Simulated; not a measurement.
# Zn2P2Sr, r2SCAN: a self-consistent calculation at fixed positions

Program: an electronic-structure code (development build), plane waves with its own PAW datasets. The cell is a known structure type with other elements put in, at an estimated volume. It was generated, and needn't be a real material.

## Input

Lengths are in Å, energies in eV and positions fractional. Keys for the starting density, mixing and convergence are left out.

```yaml
crystal:
  lattice:
    - [1.922902, 3.330564, 0.0]
    - [-1.922902, 3.330564, 0.0]
    - [0.0, -2.220376, 8.150224]
  atoms:
    - { symbol: Zn, position: [0.0, 0.0, 0.0] }
    - { symbol: Zn, position: [0.5831, 0.5831, 0.7493] }
    - { symbol: P, position: [0.3848, 0.3848, 0.1544] }
    - { symbol: P, position: [0.2, 0.2, 0.6] }
    - { symbol: Sr, position: [0.7918, 0.7918, 0.3754] }
kpoints:
  mp_grid: { grid: [5, 5, 3], shift: [0.5, 0.5, 0.5] }
magnetization:
  spin_polarized: false
scf:
  occupations: { method: fermi_dirac }
  lower_state_search: "off"
hamiltonian:
  pseudopotentials: { kind: paw }
  xc: r2scan
basis:
  ecutwfc: 500
```

## Result

- Free energy: -11726.0065 eV per cell, -2345.2013 eV per atom (its zero depends on the PAW datasets)
- Energy extrapolated to zero smearing: -11725.9783 eV per cell
- Valence electrons: 44
- k-points at the start of the run: 24
- Spin: not polarised

Electrons near each atom are the smooth valence density's integral over a sphere (radii in Å: Zn 1.40, P 1.39, Sr 1.40). The spheres may overlap, only waves up to 11 Å⁻¹ are summed, and the values aren't ionic charges.

| Atom | Electrons |
|---|---|
| Zn 1 | 11.07 |
| Zn 2 | 11.10 |
| P 3 | 4.54 |
| P 4 | 4.54 |
| Sr 5 | 8.21 |

Long-wave Fourier components of the smooth valence density, as the integral over the cell of the density times exp(-iG·r), in electrons:

| h k l | d, Å | Re | Im |
|---|---|---|---|
| 0 0 1 | 8.150 | 3.96 | 4.06 |
| 0 0 2 | 4.075 | -0.13 | 0.41 |
| 0 1 0 | 3.300 | 1.54 | 5.80 |
| 1 0 0 | 3.300 | 1.54 | 5.80 |
| 1 1 -1 | 3.300 | 1.54 | -5.82 |
| 0 1 -1 | 3.213 | 7.28 | 4.15 |
| 1 0 -1 | 3.213 | 7.28 | 4.15 |
| 1 1 0 | 3.213 | 7.28 | -4.15 |
| 0 1 1 | 2.925 | 5.31 | -9.09 |
| 1 0 1 | 2.925 | 5.31 | -9.09 |
| 1 1 -2 | 2.925 | 5.31 | 9.09 |
| 0 1 -2 | 2.753 | 21.6 | -5.77 |
| 1 0 -2 | 2.753 | 21.6 | -5.77 |
| 1 1 1 | 2.753 | 21.6 | 5.77 |

This state isn't known to be the ground state.
